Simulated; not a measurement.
# Os2O4, a composed functional: a self-consistent calculation at fixed positions

Program: an electronic-structure code (development build), plane waves with its own PAW datasets. The cell is a known structure type with other elements put in, at an estimated volume. It was generated, and needn't be a real material.

## Input

Lengths are in Å, energies in eV and positions fractional. Keys for the starting density, mixing and convergence are left out.

```yaml
crystal:
  lattice:
    - [4.47581, 0.0, 0.0]
    - [0.0, 4.47581, 0.0]
    - [0.0, 0.0, 3.094457]
  atoms:
    - { symbol: Os, position: [0.0, 0.0, 0.0] }
    - { symbol: Os, position: [0.5, 0.5, 0.5] }
    - { symbol: O, position: [0.3056, 0.3056, 0.0] }
    - { symbol: O, position: [0.1944, 0.8056, 0.5] }
    - { symbol: O, position: [0.6944, 0.6944, 0.0] }
    - { symbol: O, position: [0.8056, 0.1944, 0.5] }
kpoints:
  mp_grid: { grid: [4, 4, 6], shift: [0.5, 0.5, 0.0] }
magnetization:
  spin_polarized: false
scf:
  occupations: { method: fermi_dirac }
  lower_state_search: "off"
hamiltonian:
  pseudopotentials: { kind: paw }
  xc: { exchange: r2scan, correlation: pbesol }
basis:
  ecutwfc: 500
```

## Result

- Free energy: -25097.2315 eV per cell, -4182.8719 eV per atom (its zero depends on the PAW datasets)
- Energy extrapolated to zero smearing: -25097.1848 eV per cell
- Valence electrons: 56
- k-points at the start of the run: 12
- Spin: not polarised

Electrons near each atom are the smooth valence density's integral over a sphere (radii in Å: Os 1.40, O 0.95). The spheres may overlap, only waves up to 11 Å⁻¹ are summed, and the values aren't ionic charges.

| Atom | Electrons |
|---|---|
| Os 1 | 15.63 |
| Os 2 | 15.63 |
| O 3 | 5.88 |
| O 4 | 5.88 |
| O 5 | 5.88 |
| O 6 | 5.88 |

Long-wave Fourier components of the smooth valence density, as its integral over the cell times exp(-iG·r), in electrons:

| h k l | d, Å | Re | Im |
|---|---|---|---|
| 1 1 0 | 3.165 | 21.0 | 0.00 |
| 1 -1 0 | 3.165 | 21.0 | 0.00 |
| 0 1 1 | 2.545 | 9.57 | 0.00 |
| 0 1 -1 | 2.545 | 9.57 | 0.00 |
| 1 0 1 | 2.545 | 9.57 | 0.00 |
| 1 0 -1 | 2.545 | 9.57 | 0.00 |
| 0 2 0 | 2.238 | 1.92 | 0.00 |
| 2 0 0 | 2.238 | 1.92 | 0.00 |
| 1 1 1 | 2.213 | -12.0 | 0.00 |
| 1 1 -1 | 2.213 | -12.0 | 0.00 |
| 1 -1 1 | 2.213 | 12.0 | 0.00 |
| 1 -1 -1 | 2.213 | 12.0 | 0.00 |
| 1 2 0 | 2.002 | 7.47 | 0.00 |
| 1 -2 0 | 2.002 | -7.47 | 0.00 |

This state isn't known to be the ground state.
